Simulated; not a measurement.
# OCH4, PBE: a self-consistent calculation at fixed positions

Program: an electronic-structure code (development build), plane waves with its own PAW datasets. The system is an isolated atom, molecule or cluster in a periodic box.

## Input

Lengths are in Å, energies in eV and positions fractional. Keys for the starting density, mixing and convergence are left out.

```yaml
crystal:
  lattice:
    - [12.14286, 0.0, 0.0]
    - [0.0, 12.246916, 0.0]
    - [0.0, 0.0, 12.984546]
  atoms:
    - { symbol: O, position: [0.504502083, 0.424821674, 0.472564516] }
    - { symbol: C, position: [0.503431696, 0.524115953, 0.518555408] }
    - { symbol: H, position: [0.512522383, 0.430748027, 0.400688279] }
    - { symbol: H, position: [0.510556371, 0.523695285, 0.599311721] }
    - { symbol: H, position: [0.571537862, 0.575178326, 0.501553786] }
    - { symbol: H, position: [0.428462138, 0.564004466, 0.511576751] }
kpoints:
  mp_grid: { grid: [1, 1, 1], shift: [0.0, 0.0, 0.0] }
magnetization:
  spin_polarized: false
scf:
  occupations: { method: fixed }
  lower_state_search: "off"
hamiltonian:
  pseudopotentials: { kind: paw }
  xc: pbe
basis:
  ecutwfc: 420
```

## Result

- Free energy: -881.4882 eV per cell, -146.9147 eV per atom (its zero depends on the PAW datasets)
- Valence electrons: 14
- k-points at the start of the run: 1
- Spin: not polarised

Electrons near each atom are the smooth valence density's integral over a sphere (radii in Å: O 0.95, C 1.06, H 0.66). The spheres may overlap, only waves up to 11 Å⁻¹ are summed, and the values aren't ionic charges.

| Atom | Electrons |
|---|---|
| O 1 | 6.06 |
| C 2 | 5.09 |
| H 3 | 1.13 |
| H 4 | 0.94 |
| H 5 | 0.93 |
| H 6 | 0.96 |

Long-wave Fourier components of the smooth valence density, as its integral over the cell times exp(-iG·r), in electrons:

| h k l | d, Å | Re | Im |
|---|---|---|---|
| 0 0 1 | 12.985 | -13.3 | -0.41 |
| 0 1 0 | 12.247 | -12.6 | -1.64 |
| 1 0 0 | 12.143 | -13.4 | 0.37 |
| 0 1 1 | 8.909 | 11.1 | 1.82 |
| 0 1 -1 | 8.909 | 12.8 | 1.29 |
| 1 0 1 | 8.869 | 12.7 | 0.07 |
| 1 0 -1 | 8.869 | 12.7 | -0.75 |
| 1 1 0 | 8.623 | 12.2 | 1.35 |
| 1 -1 0 | 8.623 | 12.0 | -2.00 |
| 1 1 1 | 7.183 | -10.7 | -1.58 |
| 1 1 -1 | 7.183 | -12.3 | -0.99 |
| 1 -1 1 | 7.183 | -12.2 | 1.64 |
| 1 -1 -1 | 7.183 | -10.6 | 2.14 |
| 0 0 2 | 6.492 | 11.3 | 0.84 |

This state isn't known to be the ground state.
